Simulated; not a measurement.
# Pb2S2Ni3, r2SCANh: a self-consistent calculation at fixed positions

Program: an electronic-structure code (development build), plane waves with its own PAW datasets. The cell is a known structure type with other elements put in, at an estimated volume. It was generated, and needn't be a real material.

## Input

Lengths are in Å, energies in eV and positions fractional. Keys for the starting density, mixing and convergence are left out.

```yaml
crystal:
  lattice:
    - [5.534947, 0.0, 0.0]
    - [2.710393, 4.825913, 0.0]
    - [2.710393, 1.586361, 4.557728]
  atoms:
    - { symbol: Pb, position: [0.5, 0.5, 0.5] }
    - { symbol: S, position: [0.215, 0.215, 0.215] }
    - { symbol: S, position: [0.785, 0.785, 0.785] }
    - { symbol: Pb, position: [0.0, 0.0, 0.0] }
    - { symbol: Ni, position: [0.0, 0.5, 0.5] }
    - { symbol: Ni, position: [0.5, 0.0, 0.5] }
    - { symbol: Ni, position: [0.5, 0.5, 0.0] }
kpoints:
  mp_grid: { grid: [2, 2, 2], shift: [0, 0, 0] }
magnetization:
  spin_polarized: false
scf:
  occupations: { method: gaussian, width: 0.0711 }
hamiltonian:
  pseudopotentials: { kind: paw }
  xc: r2scanh
total_charge: 1
basis:
  ecutwfc: 500
```

## Result

The hybrid ran on the mesh above. Its free energy and density were then corrected to a 4×4×4 mesh, by adding the change that an r2SCAN run showed between the two meshes.

- Free energy: -43197.9220 eV per cell, -6171.1317 eV per atom (its zero depends on the PAW datasets)
- Valence electrons: 93
- k-points at the start of the run: 4
- Spin: not polarised

Electrons near each atom are the smooth valence density's integral over a sphere (radii in Å: Pb 1.40, S 1.32, Ni 1.38). The spheres may overlap, only waves up to 11 Å⁻¹ are summed, and the values aren't ionic charges.

| Atom | Electrons |
|---|---|
| Pb 1 | 11.90 |
| S 2 | 5.33 |
| S 3 | 5.33 |
| Pb 4 | 11.91 |
| Ni 5 | 17.68 |
| Ni 6 | 17.68 |
| Ni 7 | 17.68 |

Long-wave Fourier components of the smooth valence density, as its integral over the cell times exp(-iG·r), in electrons:

| h k l | d, Å | Re | Im |
|---|---|---|---|
| 0 0 1 | 4.558 | -13.9 | 0.00 |
| 0 1 0 | 4.558 | -13.9 | 0.00 |
| 1 0 0 | 4.558 | -13.9 | 0.00 |
| 1 1 1 | 4.496 | 42.2 | 0.00 |
| 0 1 1 | 3.933 | -3.07 | 0.00 |
| 1 0 1 | 3.933 | -3.07 | 0.00 |
| 1 1 0 | 3.933 | -3.07 | 0.00 |
| 0 1 -1 | 2.796 | 5.16 | 0.00 |
| 1 0 -1 | 2.796 | 5.16 | 0.00 |
| 1 -1 0 | 2.796 | 5.16 | 0.00 |
| 1 1 2 | 2.767 | 3.37 | 0.00 |
| 1 2 1 | 2.767 | 3.37 | 0.00 |
| 2 1 1 | 2.767 | 3.37 | 0.00 |
| 1 -1 1 | 2.383 | 36.5 | 0.00 |

This state isn't known to be the ground state.
